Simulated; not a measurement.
# SnS4Ru2Zn, revPBE: a self-consistent calculation at fixed positions

Program: an electronic-structure code (development build), plane waves with its own PAW datasets. The cell is a known structure type with other elements put in, at an estimated volume. It was generated, and needn't be a real material.

## Input

Lengths are in Å, energies in eV and positions fractional. Keys for the starting density, mixing and convergence are left out.

```yaml
crystal:
  lattice:
    - [0.0, 5.407818, 0.0]
    - [5.407818, 0.0, 0.0]
    - [2.703909, 2.703909, -5.389469]
  atoms:
    - { symbol: Sn, position: [0.5, 0.5, 0.0] }
    - { symbol: S, position: [0.6301, 0.6301, 0.2572] }
    - { symbol: S, position: [0.3699, 0.8873, 0.7428] }
    - { symbol: S, position: [0.1127, 0.1127, 0.2572] }
    - { symbol: S, position: [0.8873, 0.3699, 0.7428] }
    - { symbol: Ru, position: [0.75, 0.25, 0.5], spin: 2, spin_axis: [0.31766, 0.70583, -0.63316] }
    - { symbol: Ru, position: [0.25, 0.75, 0.5], spin: 2, spin_axis: [-0.44622, 0.09906, 0.88942] }
    - { symbol: Zn, position: [0.0, 0.0, 0.0] }
kpoints:
  mp_grid: { grid: [4, 4, 4], shift: [0.0, 0.0, 0.5] }
magnetization:
  noncollinear: true
  spin_orbit: false
scf:
  occupations: { method: fermi_dirac, width: 0.0153 }
hamiltonian:
  pseudopotentials: { kind: paw }
  xc: revpbe
basis:
  ecutwfc: 420
```

## Result

- Free energy: -24739.3356 eV per cell, -3092.4170 eV per atom (its zero depends on the PAW datasets)
- Energy extrapolated to zero smearing: -24739.3348 eV per cell
- Valence electrons: 82
- k-points at the start of the run: 11
- Spin: spinor wavefunctions, with every site's spin moment under 0.01 μB

Electrons near each atom are the smooth valence density's integral over a sphere (radii in Å: Sn 1.40, S 1.32, Ru 1.40, Zn 1.40). The spheres may overlap, only waves up to 11 Å⁻¹ are summed, and the values aren't ionic charges.

| Atom | Electrons |
|---|---|
| Sn 1 | 12.45 |
| S 2 | 5.62 |
| S 3 | 5.62 |
| S 4 | 5.62 |
| S 5 | 5.62 |
| Ru 6 | 15.30 |
| Ru 7 | 15.30 |
| Zn 8 | 11.57 |

Long-wave Fourier components of the smooth valence density, as its integral over the cell times exp(-iG·r), in electrons:

| h k l | d, Å | Re | Im |
|---|---|---|---|
| 0 0 1 | 5.389 | -6.01 | 0.00 |
| 0 1 0 | 4.834 | -0.04 | 0.00 |
| 0 1 1 | 4.834 | -0.04 | 0.00 |
| 1 0 0 | 4.834 | -0.04 | 0.00 |
| 1 0 1 | 4.834 | -0.04 | 0.00 |
| 1 1 1 | 3.824 | -4.08 | 0.00 |
| 1 -1 0 | 3.824 | -4.08 | 0.00 |
| 1 1 0 | 3.119 | 36.9 | -11.0 |
| 1 1 2 | 3.119 | 36.9 | 11.0 |
| 1 -1 1 | 3.119 | 36.9 | -11.0 |
| 1 -1 -1 | 3.119 | 36.9 | 11.0 |
| 0 1 2 | 2.993 | -0.09 | 0.00 |
| 0 1 -1 | 2.993 | -0.09 | 0.00 |
| 1 0 2 | 2.993 | -0.09 | 0.00 |

This state isn't known to be the ground state.
